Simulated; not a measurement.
# Cu2O4H4, r2SCAN: a self-consistent calculation at fixed positions

Program: an electronic-structure code (development build), plane waves with its own PAW datasets. The cell is a known structure type with other elements put in, at an estimated volume. It was generated, and needn't be a real material.

## Input

Lengths are in Å, energies in eV and positions fractional. Keys for the starting density, mixing and convergence are left out.

```yaml
crystal:
  lattice:
    - [-1.56346763, 2.70799899, 0.0]
    - [-3.12692511, 0.0, 4.73557305]
    - [1.56345748, 2.70799899, 4.73557305]
  atoms:
    - { symbol: Cu, position: [0.0, 0.0, 0.0] }
    - { symbol: Cu, position: [0.5, 0.5, 0.5] }
    - { symbol: O, position: [0.389855, 0.943485, 0.276815] }
    - { symbol: O, position: [0.889855, 0.443485, 0.776815] }
    - { symbol: O, position: [0.110145, 0.556515, 0.223185] }
    - { symbol: O, position: [0.610145, 0.056515, 0.723185] }
    - { symbol: H, position: [0.293505, 0.039835, 0.373165] }
    - { symbol: H, position: [0.793505, 0.539835, 0.873165] }
    - { symbol: H, position: [0.206495, 0.460165, 0.126835] }
    - { symbol: H, position: [0.706495, 0.960165, 0.626835] }
kpoints:
  mp_grid: { grid: [6, 4, 4], shift: [0.0, 0.5, 0.5] }
magnetization:
  spin_polarized: true
scf:
  occupations: { method: gaussian, width: 0.0427 }
hamiltonian:
  pseudopotentials: { kind: paw }
  xc: r2scan
basis:
  ecutwfc: 500
```

## Result

- Free energy: -15597.8351 eV per cell, -1559.7835 eV per atom (its zero depends on the PAW datasets)
- Energy extrapolated to zero smearing: -15597.8335 eV per cell
- Valence electrons: 66
- k-points at the start of the run: 48
- Spin: collinear
- Total spin moment of the cell: about 2.0 μB

Electrons near each atom are the smooth valence density's integral over a sphere (radii in Å: Cu 1.40, O 0.95, H 0.66). The spheres may overlap, only waves up to 11 Å⁻¹ are summed, and the values aren't ionic charges. The spin moments are the program's own, from other spheres that don't overlap.

| Atom | Electrons | Spin moment, μB |
|---|---|---|
| Cu 1 | 18.72 | 0.69 |
| Cu 2 | 18.72 | 0.69 |
| O 3 | 5.92 | 0.06 |
| O 4 | 5.92 | 0.06 |
| O 5 | 5.92 | 0.06 |
| O 6 | 5.92 | 0.06 |
| H 7 | 1.21 | 0.00 |
| H 8 | 1.21 | 0.00 |
| H 9 | 1.21 | 0.00 |
| H 10 | 1.21 | 0.00 |

Long-wave Fourier components of the smooth valence density, as the integral over the cell of the density times exp(-iG·r), in electrons:

| h k l | d, Å | Re | Im |
|---|---|---|---|
| 0 1 1 | 4.736 | 35.1 | 0.00 |
| 1 1 0 | 2.708 | 18.3 | 0.00 |
| 1 0 1 | 2.708 | 18.3 | 0.00 |
| 0 1 -1 | 2.708 | 18.3 | 0.00 |
| 0 2 2 | 2.368 | 12.1 | 0.00 |
| 1 0 -1 | 2.351 | 38.2 | 0.00 |
| 1 1 2 | 2.351 | 38.2 | 0.00 |
| 1 2 1 | 2.351 | 11.5 | 0.00 |
| 1 -1 0 | 2.351 | 11.5 | 0.00 |
| 0 0 2 | 2.351 | 11.5 | 0.00 |
| 0 2 0 | 2.351 | 38.2 | 0.00 |
| 1 2 3 | 1.782 | 27.5 | 0.00 |
| 1 3 2 | 1.782 | 23.1 | 0.00 |
| 1 -2 -1 | 1.782 | 23.1 | 0.00 |

This state isn't known to be the ground state.
